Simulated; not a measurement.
# Ge2Pr2S2, a composed functional: a self-consistent calculation at fixed positions

Program: an electronic-structure code (development build), plane waves with its own PAW datasets. The cell is a known structure type with other elements put in, at an estimated volume. It was generated, and needn't be a real material.

## Input

Lengths are in Å, energies in eV and positions fractional. Keys for the starting density, mixing and convergence are left out.

```yaml
crystal:
  lattice:
    - [0.0, 3.92007407, 0.0]
    - [3.92007407, 0.0, 0.0]
    - [1.96003704, 1.96003704, -8.52402986]
  atoms:
    - { symbol: Ge, position: [0.5, 0.0, 0.0] }
    - { symbol: Ge, position: [0.0, 0.5, 0.0] }
    - { symbol: Pr, position: [0.1394, 0.1394, 0.7212] }
    - { symbol: Pr, position: [0.8606, 0.8606, 0.2788] }
    - { symbol: S, position: [0.3113, 0.3113, 0.3774] }
    - { symbol: S, position: [0.6887, 0.6887, 0.6226] }
kpoints:
  mp_grid: { grid: [5, 5, 2], shift: [0.5, 0.5, 0.5] }
magnetization:
  spin_polarized: false
scf:
  occupations: { method: fermi_dirac }
  lower_state_search: "off"
hamiltonian:
  pseudopotentials: { kind: paw }
  xc: { exchange: rpw86, correlation: pbe }
basis:
  ecutwfc: 420
```

## Result

- Free energy: -24478.8974 eV per cell, -4079.8162 eV per atom (its zero depends on the PAW datasets)
- Energy extrapolated to zero smearing: -24478.5346 eV per cell
- Valence electrons: 66
- k-points at the start of the run: 15
- Spin: not polarised

Electrons near each atom are the smooth valence density's integral over a sphere (radii in Å: Ge 1.40, Pr 1.40, S 1.32). The spheres may overlap, only waves up to 11 Å⁻¹ are summed, and the values aren't ionic charges.

| Atom | Electrons |
|---|---|
| Ge 1 | 12.92 |
| Ge 2 | 12.92 |
| Pr 3 | 10.44 |
| Pr 4 | 10.44 |
| S 5 | 5.39 |
| S 6 | 5.39 |

Long-wave Fourier components of the smooth valence density, as its integral over the cell times exp(-iG·r), in electrons:

| h k l | d, Å | Re | Im |
|---|---|---|---|
| 0 0 1 | 8.524 | 14.5 | 0.00 |
| 0 0 2 | 4.262 | 7.61 | 0.00 |
| 0 1 0 | 3.820 | 6.73 | 0.00 |
| 1 0 0 | 3.820 | 6.73 | 0.00 |
| 0 1 1 | 3.820 | 6.73 | 0.00 |
| 1 0 1 | 3.820 | 6.73 | 0.00 |
| 0 1 -1 | 3.227 | -5.10 | 0.00 |
| 1 0 -1 | 3.227 | -5.10 | 0.00 |
| 0 1 2 | 3.227 | -5.10 | 0.00 |
| 1 0 2 | 3.227 | -5.10 | 0.00 |
| 0 0 3 | 2.841 | 26.9 | 0.00 |
| 1 -1 0 | 2.772 | -4.07 | 0.00 |
| 1 1 1 | 2.772 | -4.07 | 0.00 |
| 1 1 0 | 2.636 | -22.5 | 0.00 |

This state isn't known to be the ground state.
